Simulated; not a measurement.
# GaMn3N, a composed functional: a self-consistent calculation at fixed positions

Program: an electronic-structure code (development build), plane waves with its own PAW datasets. The cell is strained, with displaced atoms. It was generated, and needn't be a real material.

## Input

Lengths are in Å, energies in eV and positions fractional. Keys for the starting density, mixing and convergence are left out.

```yaml
crystal:
  lattice:
    - [3.796677, -0.023452, 0.007505]
    - [-0.023452, 3.82443, 0.050697]
    - [0.007505, 0.050697, 3.912506]
  atoms:
    - { symbol: Ga, position: [0.967778, 0.985243, 0.00764] }
    - { symbol: Mn, position: [0.985966, 0.500011, 0.501333], spin: 4.5 }
    - { symbol: Mn, position: [0.502765, 0.013413, 0.496588], spin: 4.5 }
    - { symbol: Mn, position: [0.492395, 0.499632, 0.007198], spin: 4.5 }
    - { symbol: "N", position: [0.515217, 0.487653, 0.501104] }
kpoints:
  mp_grid: { grid: [5, 5, 5], shift: [0, 0, 0] }
magnetization:
  spin_polarized: true
scf:
  occupations: { method: fermi_dirac }
hamiltonian:
  pseudopotentials: { kind: paw }
  xc:
    exchange: pbe
    correlation: pbe
    exx: [{ coeff: 0.318, omega: 0.412 }, { coeff: 0.055 }]
basis:
  ecutwfc: 420
```

## Result

- Free energy: -15861.5424 eV per cell, -3172.3085 eV per atom (its zero depends on the PAW datasets)
- Energy extrapolated to zero smearing: -15861.5169 eV per cell
- Valence electrons: 63
- k-points at the start of the run: 63
- Spin: collinear
- Total spin moment of the cell: about 3.8 μB

Electrons near each atom are the smooth valence density's integral over a sphere (radii in Å: Ga 1.40, Mn 1.40, N 1.02). The spheres may overlap, only waves up to 11 Å⁻¹ are summed, and the values aren't ionic charges. The spin moments are the program's own, from other spheres that don't overlap.

| Atom | Electrons | Spin moment, μB |
|---|---|---|
| Ga 1 | 12.41 | -0.07 |
| Mn 2 | 15.22 | 3.11 |
| Mn 3 | 15.17 | -3.13 |
| Mn 4 | 14.99 | 3.35 |
| N 5 | 5.42 | -0.03 |

Long-wave Fourier components of the smooth valence density, as the integral over the cell of the density times exp(-iG·r), in electrons:

| h k l | d, Å | Re | Im |
|---|---|---|---|
| 0 0 1 | 3.912 | -5.52 | -1.17 |
| 0 1 0 | 3.823 | -5.44 | -0.38 |
| 1 0 0 | 3.796 | -5.64 | 3.14 |
| 0 1 1 | 2.771 | 2.05 | 1.59 |
| 1 0 1 | 2.730 | 1.90 | 0.23 |
| 1 0 -1 | 2.719 | 1.77 | -0.39 |
| 1 -1 0 | 2.711 | 1.96 | -0.69 |
| 0 1 -1 | 2.699 | 1.95 | 2.13 |
| 1 1 0 | 2.677 | 1.68 | 3.04 |
| 1 -1 -1 | 2.244 | 30.0 | 3.58 |
| 1 1 1 | 2.232 | 29.7 | 1.94 |
| 1 -1 1 | 2.212 | 29.7 | 2.32 |
| 1 1 -1 | 2.188 | 28.9 | 3.09 |
| 0 0 2 | 1.956 | 30.9 | -1.16 |

This state isn't known to be the ground state.
